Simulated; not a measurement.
# DyHf7O16, PBE +U: a self-consistent calculation at fixed positions

Program: an electronic-structure code (development build), plane waves with its own PAW datasets. The cell is a crystal's, with a point defect. It was generated, and needn't be a real material.

## Input

Lengths are in Å, energies in eV and positions fractional. Keys for the starting density, mixing and convergence are left out.

```yaml
crystal:
  lattice:
    - [0.0, 5.05289455, 5.05289455]
    - [5.05289455, 0.0, 5.05289455]
    - [5.05289455, 5.05289455, 0.0]
  atoms:
    - { symbol: Dy, position: [0.0, 0.0, 0.0], spin: 4.0 }
    - { symbol: Hf, position: [0.0, 0.0, 0.5] }
    - { symbol: Hf, position: [0.0, 0.5, 0.0] }
    - { symbol: Hf, position: [0.0, 0.5, 0.5] }
    - { symbol: Hf, position: [0.5, 0.0, 0.0] }
    - { symbol: Hf, position: [0.5, 0.0, 0.5] }
    - { symbol: Hf, position: [0.5, 0.5, 0.0] }
    - { symbol: Hf, position: [0.5, 0.5, 0.5] }
    - { symbol: O, position: [0.125, 0.125, 0.125] }
    - { symbol: O, position: [0.125, 0.125, 0.625] }
    - { symbol: O, position: [0.125, 0.625, 0.125] }
    - { symbol: O, position: [0.125, 0.625, 0.625] }
    - { symbol: O, position: [0.625, 0.125, 0.125] }
    - { symbol: O, position: [0.625, 0.125, 0.625] }
    - { symbol: O, position: [0.625, 0.625, 0.125] }
    - { symbol: O, position: [0.625, 0.625, 0.625] }
    - { symbol: O, position: [0.375, 0.375, 0.375] }
    - { symbol: O, position: [0.375, 0.375, 0.875] }
    - { symbol: O, position: [0.375, 0.875, 0.375] }
    - { symbol: O, position: [0.375, 0.875, 0.875] }
    - { symbol: O, position: [0.875, 0.375, 0.375] }
    - { symbol: O, position: [0.875, 0.375, 0.875] }
    - { symbol: O, position: [0.875, 0.875, 0.375] }
    - { symbol: O, position: [0.875, 0.875, 0.875] }
kpoints:
  mp_grid: { grid: [3, 3, 3], shift: [0.0, 0.0, 0.0] }
magnetization:
  spin_polarized: true
scf:
  occupations: { method: fermi_dirac }
hamiltonian:
  pseudopotentials: { kind: paw }
  xc: pbe
  hubbard:
    projectors: all-electron-ortho-atomic
    sites: [{ species: Dy, l: f, u_eff: 5.26 }]
basis:
  ecutwfc: 420
total_charge: -2
```

## Result

- Free energy: -129735.4195 eV per cell, -5405.6425 eV per atom (its zero depends on the PAW datasets)
- Energy extrapolated to zero smearing: -129735.2990 eV per cell
- Valence electrons: 300
- k-points at the start of the run: 14 (the crystal's symmetry wasn't imposed)
- Spin: collinear

Electrons near each atom are the smooth valence density's integral over a sphere (radii in Å: Dy 1.40, Hf 1.40, O 0.95). The spheres may overlap, only waves up to 11 Å⁻¹ are summed, and the values aren't ionic charges. The spin moments are the program's own, from other spheres that don't overlap.

| Atom | Electrons | Spin moment, μB |
|---|---|---|
| Dy 1 | 18.47 | 4.88 |
| Hf 2 | 24.29 | 0.00 |
| Hf 3 | 24.29 | 0.00 |
| Hf 4 | 24.29 | 0.00 |
| Hf 5 | 24.29 | 0.00 |
| Hf 6 | 24.29 | 0.00 |
| Hf 7 | 24.29 | 0.00 |
| Hf 8 | 24.31 | 0.00 |
| O 9 | 5.86 | 0.00 |
| O 10 | 5.86 | 0.00 |
| O 11 | 5.86 | 0.00 |
| O 12 | 5.85 | 0.00 |
| O 13 | 5.86 | 0.00 |
| O 14 | 5.85 | 0.00 |
| O 15 | 5.85 | 0.00 |
| O 16 | 5.85 | 0.00 |
| O 17 | 5.85 | 0.00 |
| O 18 | 5.85 | 0.00 |
| O 19 | 5.85 | 0.00 |
| O 20 | 5.86 | 0.00 |
| O 21 | 5.85 | 0.00 |
| O 22 | 5.86 | 0.00 |
| O 23 | 5.86 | 0.00 |
| O 24 | 5.86 | 0.00 |

Eigenvalues of the Hubbard occupation matrices (spin up; spin down):

- Dy 1 4f: 1.00 1.00 1.00 1.00 1.00 1.00 1.00; 0.01 0.01 0.01 0.01 0.05 1.00 1.00

Long-wave Fourier components of the smooth valence density, as its integral over the cell times exp(-iG·r), in electrons:

| h k l | d, Å | Re | Im |
|---|---|---|---|
| 0 0 1 | 5.835 | -5.55 | 0.00 |
| 0 1 0 | 5.835 | -5.55 | 0.00 |
| 1 0 0 | 5.835 | -5.55 | 0.00 |
| 1 1 1 | 5.835 | -5.55 | 0.00 |
| 0 1 1 | 5.053 | -5.48 | 0.00 |
| 1 0 1 | 5.053 | -5.48 | 0.00 |
| 1 1 0 | 5.053 | -5.47 | 0.00 |
| 0 1 -1 | 3.573 | -5.03 | 0.00 |
| 1 0 -1 | 3.573 | -5.03 | 0.00 |
| 1 1 2 | 3.573 | -5.03 | 0.00 |
| 1 -1 0 | 3.573 | -5.03 | 0.00 |
| 1 2 1 | 3.573 | -5.03 | 0.00 |
| 2 1 1 | 3.573 | -5.03 | 0.00 |
| 0 1 2 | 3.047 | -4.82 | 0.00 |

This state isn't known to be the ground state. An open f shell has many self-consistent states, and a run often ends in a higher one.
